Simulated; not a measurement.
# TeO2Ir2, HSE06: a self-consistent calculation at fixed positions

Program: an electronic-structure code (development build), plane waves with its own PAW datasets. The cell is a known structure type with other elements put in, at an estimated volume. It was generated, and needn't be a real material.

## Input

Lengths are in Å, energies in eV and positions fractional. Keys for the starting density, mixing and convergence are left out.

```yaml
crystal:
  lattice:
    - [0.0, 3.528781, 0.0]
    - [3.528781, 0.0, 0.0]
    - [1.76439, 1.76439, -5.577748]
  atoms:
    - { symbol: Te, position: [0.0, 0.0, 0.0] }
    - { symbol: O, position: [0.25, 0.75, 0.5] }
    - { symbol: O, position: [0.75, 0.25, 0.5] }
    - { symbol: Ir, position: [0.33839, 0.33839, 0.32322] }
    - { symbol: Ir, position: [0.66161, 0.66161, 0.67678] }
kpoints:
  mp_grid: { grid: [4, 4, 2], shift: [0, 0, 0] }
magnetization:
  spin_polarized: false
scf:
  occupations: { method: gaussian, width: 0.0161 }
hamiltonian:
  pseudopotentials: { kind: paw }
  xc: hse06
basis:
  ecutwfc: 420
```

## Result

The hybrid ran on the mesh above. Its free energy and density were then corrected to a 5×5×3 mesh, by adding the change that a PBE run showed between the two meshes.

- Free energy: -31983.5324 eV per cell, -6396.7065 eV per atom (its zero depends on the PAW datasets)
- Valence electrons: 62
- k-points at the start of the run: 14
- Spin: not polarised

Electrons near each atom are the smooth valence density's integral over a sphere (radii in Å: Te 1.40, O 0.95, Ir 1.40). The spheres may overlap, only waves up to 11 Å⁻¹ are summed, and the values aren't ionic charges.

| Atom | Electrons |
|---|---|
| Te 1 | 13.97 |
| O 2 | 5.82 |
| O 3 | 5.82 |
| Ir 4 | 16.23 |
| Ir 5 | 16.23 |

Long-wave Fourier components of the smooth valence density, as its integral over the cell times exp(-iG·r), in electrons:

| h k l | d, Å | Re | Im |
|---|---|---|---|
| 0 0 1 | 5.578 | -10.2 | 0.00 |
| 0 1 0 | 3.365 | -1.38 | 0.00 |
| 0 1 1 | 3.365 | -1.38 | 0.00 |
| 1 0 0 | 3.365 | -1.38 | 0.00 |
| 1 0 1 | 3.365 | -1.38 | 0.00 |
| 0 0 2 | 2.789 | 5.89 | 0.00 |
| 0 1 2 | 2.560 | 24.5 | 0.00 |
| 1 0 2 | 2.560 | 24.5 | 0.00 |
| 0 1 -1 | 2.560 | 24.5 | 0.00 |
| 1 0 -1 | 2.560 | 24.5 | 0.00 |
| 1 1 1 | 2.495 | 16.4 | 0.00 |
| 1 -1 0 | 2.495 | 16.4 | 0.00 |
| 1 1 2 | 2.278 | 7.65 | 0.00 |
| 1 1 0 | 2.278 | 7.67 | 0.00 |

This state isn't known to be the ground state.
